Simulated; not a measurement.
# S2CuSc, PBE: a self-consistent calculation at fixed positions

Program: an electronic-structure code (development build), plane waves with its own PAW datasets. The cell is strained, with displaced atoms. It was generated, and needn't be a real material.

## Input

Lengths are in Å, energies in eV and positions fractional. Keys for the starting density, mixing and convergence are left out.

```yaml
crystal:
  lattice:
    - [1.847871, 3.173599, 0.000869]
    - [-1.849951, 3.1748, -0.001586]
    - [0.004009, -0.000676, 6.037927]
  atoms:
    - { symbol: S, position: [0.282569, 0.361615, 0.776416] }
    - { symbol: S, position: [0.742822, 0.63349, 0.246878] }
    - { symbol: Cu, position: [0.329477, 0.330728, 0.383316], spin: 1, spin_axis: [1.0, 0.0, 0.0] }
    - { symbol: Sc, position: [0.02152, 0.031146, 0.973602] }
kpoints:
  mp_grid: { grid: [6, 6, 3], shift: [0.0, 0.5, 0.0] }
magnetization:
  noncollinear: true
  spin_orbit: false
  spin_spiral: { q: [0.125, 0.0, 0.0] }
scf:
  occupations: { method: fermi_dirac, width: 0.0348 }
hamiltonian:
  pseudopotentials: { kind: paw }
  xc: pbe
basis:
  ecutwfc: 420
```

## Result

- Free energy: -10569.5448 eV per cell, -2642.3862 eV per atom (its zero depends on the PAW datasets)
- Energy extrapolated to zero smearing: -10569.5448 eV per cell
- Valence electrons: 42
- k-points at the start of the run: 54
- Spin: spinor wavefunctions, with every site's spin moment under 0.01 μB

Electrons near each atom are the smooth valence density's integral over a sphere (radii in Å: S 1.32, Cu 1.40, Sc 1.40). The spheres may overlap, only waves up to 11 Å⁻¹ are summed, and the values aren't ionic charges.

| Atom | Electrons |
|---|---|
| S 1 | 5.58 |
| S 2 | 5.68 |
| Cu 3 | 18.88 |
| Sc 4 | 9.82 |

Long-wave Fourier components of the smooth valence density, as the integral over the cell of the density times exp(-iG·r), in electrons:

| h k l | d, Å | Re | Im |
|---|---|---|---|
| 0 0 1 | 6.038 | -3.05 | -10.3 |
| 0 1 0 | 3.196 | -4.67 | -14.4 |
| 1 0 0 | 3.194 | -1.27 | -14.0 |
| 1 1 0 | 3.174 | -5.68 | 10.7 |
| 0 0 2 | 3.019 | 2.31 | 17.4 |
| 0 1 -1 | 2.826 | 15.1 | 2.05 |
| 1 0 1 | 2.825 | 7.31 | 13.2 |
| 0 1 1 | 2.823 | 6.02 | 13.4 |
| 1 0 -1 | 2.822 | 14.3 | 2.96 |
| 1 1 -1 | 2.810 | 5.97 | -16.7 |
| 1 1 1 | 2.809 | 15.7 | -4.26 |
| 0 1 -2 | 2.196 | -6.11 | 2.71 |
| 1 0 2 | 2.195 | 15.5 | -6.10 |
| 0 1 2 | 2.193 | 16.5 | -6.58 |

This state isn't known to be the ground state.
